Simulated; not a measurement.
# H2Y2C, HSE06: a self-consistent calculation at fixed positions

Program: an electronic-structure code (development build), plane waves with its own PAW datasets. The cell matches entry 1531885 of the Crystallography Open Database, at 0.989 times its volume per atom.

## Input

Lengths are in Å, energies in eV and positions fractional. Keys for the starting density, mixing and convergence are left out.

```yaml
crystal:
  lattice:
    - [1.820854, 3.15381, 0.0]
    - [-1.820854, 3.15381, 0.0]
    - [0.0, 0.0, 5.974511]
  atoms:
    - { symbol: H, position: [0.3333, 0.3334, 0.607] }
    - { symbol: H, position: [0.6667, 0.6666, 0.393] }
    - { symbol: "Y", position: [0.3333, 0.3334, 0.2265] }
    - { symbol: "Y", position: [0.6667, 0.6666, 0.7735] }
    - { symbol: C, position: [0.0, 0.0, 0.0] }
kpoints:
  mp_grid: { grid: [4, 4, 2], shift: [0, 0, 0] }
magnetization:
  spin_polarized: false
scf:
  occupations: { method: fermi_dirac }
hamiltonian:
  pseudopotentials: { kind: paw }
  xc: hse06
basis:
  ecutwfc: 420
```

## Result

The hybrid ran on the mesh above. Its free energy and density were then corrected to a 6×6×3 mesh, by adding the change that a PBE run showed between the two meshes.

- Free energy: -7988.0513 eV per cell, -1597.6103 eV per atom (its zero depends on the PAW datasets)
- Valence electrons: 28
- k-points at the start of the run: 14
- Spin: not polarised

Electrons near each atom are the smooth valence density's integral over a sphere (radii in Å: H 0.66, Y 1.40, C 1.06). The spheres may overlap, only waves up to 11 Å⁻¹ are summed, and the values aren't ionic charges.

| Atom | Electrons |
|---|---|
| H 1 | 0.69 |
| H 2 | 0.69 |
| Y 3 | 8.93 |
| Y 4 | 8.93 |
| C 5 | 3.70 |

Long-wave Fourier components of the smooth valence density, as its integral over the cell times exp(-iG·r), in electrons:

| h k l | d, Å | Re | Im |
|---|---|---|---|
| 0 0 1 | 5.974 | 4.91 | 0.00 |
| 0 1 0 | 3.154 | -3.75 | 0.00 |
| 1 0 0 | 3.154 | -3.75 | 0.00 |
| 1 1 0 | 3.154 | -3.75 | 0.00 |
| 0 0 2 | 2.987 | -7.17 | 0.00 |
| 0 1 1 | 2.789 | -5.28 | 0.00 |
| 0 1 -1 | 2.789 | 9.67 | 0.00 |
| 1 0 1 | 2.789 | -5.28 | 0.00 |
| 1 0 -1 | 2.789 | 9.68 | 0.00 |
| 1 1 1 | 2.789 | 9.68 | 0.00 |
| 1 1 -1 | 2.789 | -5.28 | 0.00 |
| 0 1 2 | 2.169 | 1.86 | 0.00 |
| 0 1 -2 | 2.169 | 7.02 | 0.00 |
| 1 0 2 | 2.169 | 1.85 | 0.00 |

This state isn't known to be the ground state.
